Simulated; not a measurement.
# Gd5Sb2O6, a composed functional: a self-consistent calculation at fixed positions

Program: an electronic-structure code (development build), plane waves with its own PAW datasets. The cell is a crystal's, with a point defect. It was generated, and needn't be a real material.

## Input

Lengths are in Å, energies in eV and positions fractional. Keys for the starting density, mixing and convergence are left out.

```yaml
crystal:
  lattice:
    - [-0.016923, 3.886984, 0.042533]
    - [6.451239, -1.972309, -0.041569]
    - [-0.934311, 1.83374, -10.582965]
  atoms:
    - { symbol: Gd, position: [0.06098, 0.777038, 0.526654] }
    - { symbol: Gd, position: [0.835412, 0.184049, 0.44565] }
    - { symbol: Gd, position: [0.359533, 0.879908, 0.191115] }
    - { symbol: Gd, position: [0.631006, 0.068798, 0.802383] }
    - { symbol: Gd, position: [0.195764, 0.38972, 0.104564] }
    - { symbol: Sb, position: [0.404381, 0.510183, 0.677073] }
    - { symbol: Sb, position: [0.68381, 0.576472, 0.313056] }
    - { symbol: O, position: [0.249876, 0.002251, 0.400841] }
    - { symbol: O, position: [0.683833, 0.937757, 0.592957] }
    - { symbol: O, position: [0.350539, 0.678805, 0.006617] }
    - { symbol: O, position: [0.725326, 0.313646, 0.988882] }
    - { symbol: O, position: [0.961554, 0.073037, 0.211557] }
    - { symbol: O, position: [0.027636, 0.938857, 0.830563] }
kpoints:
  mp_grid: { grid: [5, 3, 2], shift: [0.0, 0.5, 0.0] }
magnetization:
  spin_polarized: false
scf:
  occupations: { method: methfessel_paxton, width: 0.0258 }
  lower_state_search: "off"
hamiltonian:
  pseudopotentials: { kind: paw }
  xc: { exchange: { rpbe: 0.84, slater: 0.16 }, correlation: lda }
basis:
  ecutwfc: 420
```

## Result

- Free energy: -63306.5215 eV per cell, -4869.7324 eV per atom (its zero depends on the PAW datasets)
- Energy extrapolated to zero smearing: -63306.5212 eV per cell
- Valence electrons: 156
- k-points at the start of the run: 16
- Spin: not polarised

Electrons near each atom are the smooth valence density's integral over a sphere (radii in Å: Gd 1.40, Sb 1.40, O 0.95). The spheres may overlap, only waves up to 11 Å⁻¹ are summed, and the values aren't ionic charges.

| Atom | Electrons |
|---|---|
| Gd 1 | 16.24 |
| Gd 2 | 15.89 |
| Gd 3 | 15.95 |
| Gd 4 | 15.96 |
| Gd 5 | 15.91 |
| Sb 6 | 13.02 |
| Sb 7 | 13.33 |
| O 8 | 5.79 |
| O 9 | 5.75 |
| O 10 | 5.53 |
| O 11 | 5.58 |
| O 12 | 5.66 |
| O 13 | 5.62 |

Long-wave Fourier components of the smooth valence density, as its integral over the cell times exp(-iG·r), in electrons:

| h k l | d, Å | Re | Im |
|---|---|---|---|
| 0 0 1 | 10.605 | -13.0 | -14.0 |
| 0 1 0 | 6.420 | 14.2 | 4.00 |
| 0 1 -1 | 5.708 | -11.2 | -17.9 |
| 0 0 2 | 5.303 | -2.43 | -8.87 |
| 0 1 1 | 5.298 | -6.59 | -5.01 |
| 0 1 -2 | 4.268 | -17.1 | -21.4 |
| 0 1 2 | 3.929 | 3.20 | 13.3 |
| 1 0 0 | 3.681 | -2.80 | -1.38 |
| 1 -1 1 | 3.676 | -10.8 | 12.7 |
| 1 -1 0 | 3.672 | -11.2 | 14.6 |
| 1 0 1 | 3.626 | -22.3 | -23.3 |
| 0 0 3 | 3.535 | -18.7 | -10.6 |
| 1 0 -1 | 3.347 | -1.90 | -6.11 |
| 1 -1 2 | 3.304 | 8.17 | -6.76 |

This state isn't known to be the ground state.
